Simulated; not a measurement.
# Li2S2H2, BLYP: a self-consistent calculation at fixed positions

Program: an electronic-structure code (development build), plane waves with its own PAW datasets. The cell is strained, with displaced atoms. It was generated, and needn't be a real material.

## Input

Lengths are in Å, energies in eV and positions fractional. Keys for the starting density, mixing and convergence are left out.

```yaml
crystal:
  lattice:
    - [-6.243523, -0.010091, -0.006048]
    - [-0.001895, -2.827343, 2.78623]
    - [0.007313, 2.84443, 2.803639]
  atoms:
    - { symbol: Li, position: [0.495537, 0.507833, 0.509634] }
    - { symbol: Li, position: [0.005771, 0.516888, 0.511797] }
    - { symbol: S, position: [0.246054, 0.471493, 0.991179] }
    - { symbol: S, position: [0.733604, 0.991801, 0.462895] }
    - { symbol: H, position: [0.756578, 0.969816, 0.140839] }
    - { symbol: H, position: [0.237808, 0.13238, 0.989689] }
kpoints:
  mp_grid: { grid: [3, 5, 5], shift: [0.5, 0.5, 0.5] }
magnetization:
  spin_polarized: false
scf:
  occupations: { method: cold, width: 0.0811 }
  lower_state_search: "off"
hamiltonian:
  pseudopotentials: { kind: paw }
  xc: blyp
basis:
  ecutwfc: 420
```

## Result

- Free energy: -2259.9891 eV per cell, -376.6648 eV per atom (its zero depends on the PAW datasets)
- Energy extrapolated to zero smearing: -2259.9891 eV per cell
- Valence electrons: 20
- k-points at the start of the run: 38
- Spin: not polarised

Electrons near each atom are the smooth valence density's integral over a sphere (radii in Å: Li 1.40, S 1.32, H 0.66). The spheres may overlap, only waves up to 11 Å⁻¹ are summed, and the values aren't ionic charges.

| Atom | Electrons |
|---|---|
| Li 1 | 2.73 |
| Li 2 | 2.66 |
| S 3 | 5.54 |
| S 4 | 5.58 |
| H 5 | 0.81 |
| H 6 | 0.76 |

Long-wave Fourier components of the smooth valence density, as its integral over the cell times exp(-iG·r), in electrons:

| h k l | d, Å | Re | Im |
|---|---|---|---|
| 1 0 0 | 6.244 | -0.30 | -0.16 |
| 0 0 1 | 3.993 | -3.06 | -0.96 |
| 0 1 0 | 3.969 | -3.07 | -0.60 |
| 1 0 -1 | 3.370 | -1.04 | -6.58 |
| 1 0 1 | 3.359 | 2.01 | -6.30 |
| 1 1 0 | 3.351 | -1.71 | 6.72 |
| 1 -1 0 | 3.348 | 1.05 | 6.61 |
| 2 0 0 | 3.122 | -2.97 | -0.78 |
| 0 1 -1 | 2.836 | -0.62 | 0.16 |
| 0 1 1 | 2.795 | -0.22 | -2.62 |
| 1 1 -1 | 2.585 | -1.38 | -0.29 |
| 1 -1 1 | 2.579 | 1.73 | 0.00 |
| 1 -1 -1 | 2.553 | 0.11 | 0.04 |
| 1 1 1 | 2.549 | 0.21 | -0.15 |

This state isn't known to be the ground state.
